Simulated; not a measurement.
# CdS4Na2Sn, a composed functional: a self-consistent calculation at fixed positions

Program: an electronic-structure code (development build), plane waves with its own PAW datasets. The cell is a crystal's, with a point defect. It was generated, and needn't be a real material.

## Input

Lengths are in Å, energies in eV and positions fractional. Keys for the starting density, mixing and convergence are left out.

```yaml
crystal:
  lattice:
    - [4.633175, 4.62859, -0.038072]
    - [4.518117, -4.51523, 0.151611]
    - [4.525451, 0.150909, -4.573884]
  atoms:
    - { symbol: Cd, position: [0.981929, 0.992784, 0.515345] }
    - { symbol: S, position: [0.239944, 0.732399, 0.02869] }
    - { symbol: Na, position: [0.796954, 0.213507, 0.984768] }
    - { symbol: Na, position: [0.547749, 0.458669, 0.48737] }
    - { symbol: S, position: [0.615583, 0.862541, 0.982689] }
    - { symbol: Sn, position: [0.130522, 0.385432, 0.053368] }
    - { symbol: S, position: [0.324992, 0.065443, 0.564457] }
    - { symbol: S, position: [0.913948, 0.661265, 0.457755] }
kpoints:
  mp_grid: { grid: [4, 4, 4], shift: [0.0, 0.0, 0.5] }
magnetization:
  spin_polarized: false
scf:
  occupations: { method: fermi_dirac }
  lower_state_search: "off"
hamiltonian:
  pseudopotentials: { kind: paw }
  xc: { exchange: b88, correlation: none }
basis:
  ecutwfc: 420
```

## Result

- Free energy: -20682.4897 eV per cell, -2585.3112 eV per atom (its zero depends on the PAW datasets)
- Energy extrapolated to zero smearing: -20682.4024 eV per cell
- Valence electrons: 76
- k-points at the start of the run: 32
- Spin: not polarised

Electrons near each atom are the smooth valence density's integral over a sphere (radii in Å: Cd 1.40, S 1.32, Na 1.40, Sn 1.40). The spheres may overlap, only waves up to 11 Å⁻¹ are summed, and the values aren't ionic charges.

| Atom | Electrons |
|---|---|
| Cd 1 | 19.05 |
| S 2 | 5.38 |
| Na 3 | 8.33 |
| Na 4 | 8.37 |
| S 5 | 5.31 |
| Sn 6 | 12.53 |
| S 7 | 5.22 |
| S 8 | 5.34 |

Long-wave Fourier components of the smooth valence density, as the integral over the cell of the density times exp(-iG·r), in electrons:

| h k l | d, Å | Re | Im |
|---|---|---|---|
| 1 0 1 | 5.377 | -7.37 | -6.83 |
| 0 1 0 | 5.370 | 7.24 | -6.37 |
| 1 0 0 | 5.314 | 18.3 | 0.33 |
| 0 1 1 | 5.145 | -14.5 | 0.26 |
| 0 0 1 | 4.627 | -6.14 | -1.55 |
| 1 1 1 | 4.574 | -18.1 | 2.73 |
| 1 -1 0 | 4.568 | 11.7 | 7.60 |
| 1 -1 1 | 3.320 | -26.5 | 24.3 |
| 1 1 0 | 3.292 | 13.7 | 1.93 |
| 2 0 1 | 3.274 | -31.7 | -12.1 |
| 1 1 2 | 3.214 | 15.5 | 5.88 |
| 0 2 1 | 3.191 | -25.5 | 8.57 |
| 1 -1 -1 | 3.185 | -30.4 | 21.8 |
| 0 1 -1 | 2.828 | -10.0 | -12.2 |

This state isn't known to be the ground state.
